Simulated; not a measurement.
# Si2O10Li2Nb2, r2SCAN: a self-consistent calculation at fixed positions

Program: an electronic-structure code (development build), plane waves with its own PAW datasets. The cell is a known structure type with other elements put in, then strained and with its atoms displaced. It was generated, and needn't be a real material.

## Input

Lengths are in Å, energies in eV and positions fractional. Keys for the starting density, mixing and convergence are left out.

```yaml
crystal:
  lattice:
    - [3.832733, 4.096723, -0.016842]
    - [3.745871, -4.015641, 0.008425]
    - [3.705481, 0.059868, -6.264668]
  atoms:
    - { symbol: Si, position: [0.323057, 0.630527, 0.768949] }
    - { symbol: Si, position: [0.655269, 0.324494, 0.25175] }
    - { symbol: O, position: [0.668045, 0.652346, 0.674677] }
    - { symbol: O, position: [0.291312, 0.293679, 0.864237] }
    - { symbol: O, position: [0.320533, 0.321232, 0.366652] }
    - { symbol: O, position: [0.718347, 0.736433, 0.151447] }
    - { symbol: O, position: [0.24255, 0.723317, 0.958907] }
    - { symbol: O, position: [0.256382, 0.780345, 0.574512] }
    - { symbol: O, position: [0.757723, 0.228236, 0.070721] }
    - { symbol: O, position: [0.769416, 0.267638, 0.431517] }
    - { symbol: O, position: [0.103212, 0.930838, 0.253701] }
    - { symbol: O, position: [0.905529, 0.054953, 0.755374] }
    - { symbol: Li, position: [0.266239, 0.679218, 0.255231] }
    - { symbol: Li, position: [0.659115, 0.284544, 0.754287] }
    - { symbol: Nb, position: [0.987957, 0.003075, 0.995765] }
    - { symbol: Nb, position: [0.051678, 0.994776, 0.509506] }
kpoints:
  mp_grid: { grid: [4, 4, 3], shift: [0.5, 0.5, 0.5] }
magnetization:
  spin_polarized: false
scf:
  occupations: { method: fermi_dirac }
  lower_state_search: "off"
hamiltonian:
  pseudopotentials: { kind: paw }
  xc: r2scan
basis:
  ecutwfc: 500
```

## Result

- Free energy: -16516.0450 eV per cell, -1032.2528 eV per atom (its zero depends on the PAW datasets)
- Energy extrapolated to zero smearing: -16516.0450 eV per cell
- Valence electrons: 100
- k-points at the start of the run: 24
- Spin: not polarised

Electrons near each atom are the smooth valence density's integral over a sphere (radii in Å: Si 1.40, O 0.95, Li 1.40, Nb 1.40). The spheres may overlap, only waves up to 11 Å⁻¹ are summed, and the values aren't ionic charges.

| Atom | Electrons |
|---|---|
| Si 1 | 6.91 |
| Si 2 | 6.23 |
| O 3 | 5.73 |
| O 4 | 5.89 |
| O 5 | 5.84 |
| O 6 | 5.83 |
| O 7 | 5.89 |
| O 8 | 6.06 |
| O 9 | 6.00 |
| O 10 | 5.82 |
| O 11 | 5.81 |
| O 12 | 5.93 |
| Li 13 | 3.78 |
| Li 14 | 3.53 |
| Nb 15 | 12.43 |
| Nb 16 | 12.30 |

Long-wave Fourier components of the smooth valence density, as its integral over the cell times exp(-iG·r), in electrons:

| h k l | d, Å | Re | Im |
|---|---|---|---|
| 0 0 1 | 6.261 | 1.35 | 0.60 |
| 1 0 0 | 5.119 | 17.4 | -3.13 |
| 1 0 1 | 5.101 | 3.98 | 2.72 |
| 0 1 0 | 5.043 | 18.1 | -0.24 |
| 0 1 1 | 4.995 | -1.58 | 0.27 |
| 1 -1 0 | 4.055 | 17.6 | -1.86 |
| 1 1 1 | 3.788 | -0.08 | 7.74 |
| 1 -1 1 | 3.413 | -5.75 | 9.24 |
| 1 -1 -1 | 3.394 | 7.07 | 3.34 |
| 1 0 -1 | 3.353 | 0.86 | 4.40 |
| 0 1 -1 | 3.341 | 2.41 | 1.42 |
| 1 0 2 | 3.338 | 26.6 | -5.03 |
| 0 1 2 | 3.299 | 27.7 | -4.99 |
| 1 1 0 | 3.259 | 33.9 | -0.04 |

This state isn't known to be the ground state.
